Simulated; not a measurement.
# SrFe, PBE +U with spin-orbit coupling: a self-consistent calculation at fixed positions

Program: an electronic-structure code (development build), plane waves with its own PAW datasets. The cell is a known structure type with other elements put in, then strained and with its atoms displaced. It was generated, and needn't be a real material.

## Input

Lengths are in Å, energies in eV and positions fractional. Keys for the starting density, mixing and convergence are left out.

```yaml
crystal:
  lattice:
    - [3.565877, -0.036172, -0.021436]
    - [-0.036172, 3.546558, 0.025059]
    - [-0.021436, 0.025059, 3.628169]
  atoms:
    - { symbol: Sr, position: [0.524513, 0.528841, 0.526919] }
    - { symbol: Fe, position: [0.073583, 0.026045, 0.995287], spin: 4, spin_axis: [0.99993, -0.01014, -0.00601] }
kpoints:
  mp_grid: { grid: [5, 5, 5], shift: [0.0, 0.5, 0.0] }
magnetization:
  noncollinear: true
  spin_orbit: true
scf:
  occupations: { method: gaussian, width: 0.1288 }
hamiltonian:
  pseudopotentials: { kind: paw_fr }
  xc: pbe
  hubbard:
    projectors: all-electron-ortho-atomic
    sites: [{ species: Fe, l: d, u_eff: 1.31 }]
basis:
  ecutwfc: 420
```

## Result

- Free energy: -8023.0165 eV per cell, -4011.5082 eV per atom (its zero depends on the PAW datasets)
- Energy extrapolated to zero smearing: -8023.0127 eV per cell
- Valence electrons: 26
- k-points at the start of the run: 125
- Spin: spinor wavefunctions
- Total spin moment of the cell: about (-0.1, -0.7, 2.2) μB

Electrons near each atom are the smooth valence density's integral over a sphere (radii in Å: Sr 1.40, Fe 1.40). The spheres may overlap, only waves up to 11 Å⁻¹ are summed, and the values aren't ionic charges. The spin moments are the program's own, under a smooth weight round each atom that overlaps its neighbours', so an atom can show some of a neighbour's spin and they needn't add up to the total.

| Atom | Electrons | Spin moment (x, y, z), μB |
|---|---|---|
| Sr 1 | 8.22 | 0.01, 0.02, -0.08 |
| Fe 2 | 15.25 | -0.15, -0.70, 2.38 |

Eigenvalues of the Hubbard occupation matrices (spin and orbital together):

- Fe 2 3d: 0.02 0.06 0.42 0.71 0.91 0.96 0.97 0.97 0.98 0.98

Long-wave Fourier components of the smooth valence density, as its integral over the cell times exp(-iG·r), in electrons:

| h k l | d, Å | Re | Im |
|---|---|---|---|
| 0 0 1 | 3.628 | 7.00 | 1.33 |
| 1 0 0 | 3.565 | 5.67 | -4.72 |
| 0 1 0 | 3.546 | 6.85 | -1.03 |
| 1 0 -1 | 2.558 | 12.8 | -4.82 |
| 0 1 1 | 2.553 | 13.7 | -2.65 |
| 1 -1 0 | 2.540 | 13.4 | -2.92 |
| 1 0 1 | 2.528 | 12.7 | -5.44 |
| 0 1 -1 | 2.518 | 13.6 | -2.01 |
| 1 1 0 | 2.489 | 11.6 | -7.14 |
| 1 -1 -1 | 2.099 | 5.74 | -3.35 |
| 1 -1 1 | 2.063 | 5.86 | -1.95 |
| 1 1 1 | 2.054 | 4.92 | -3.62 |
| 1 1 -1 | 2.051 | 4.32 | -4.81 |
| 0 0 2 | 1.814 | 9.25 | -0.12 |

This state isn't known to be the ground state.
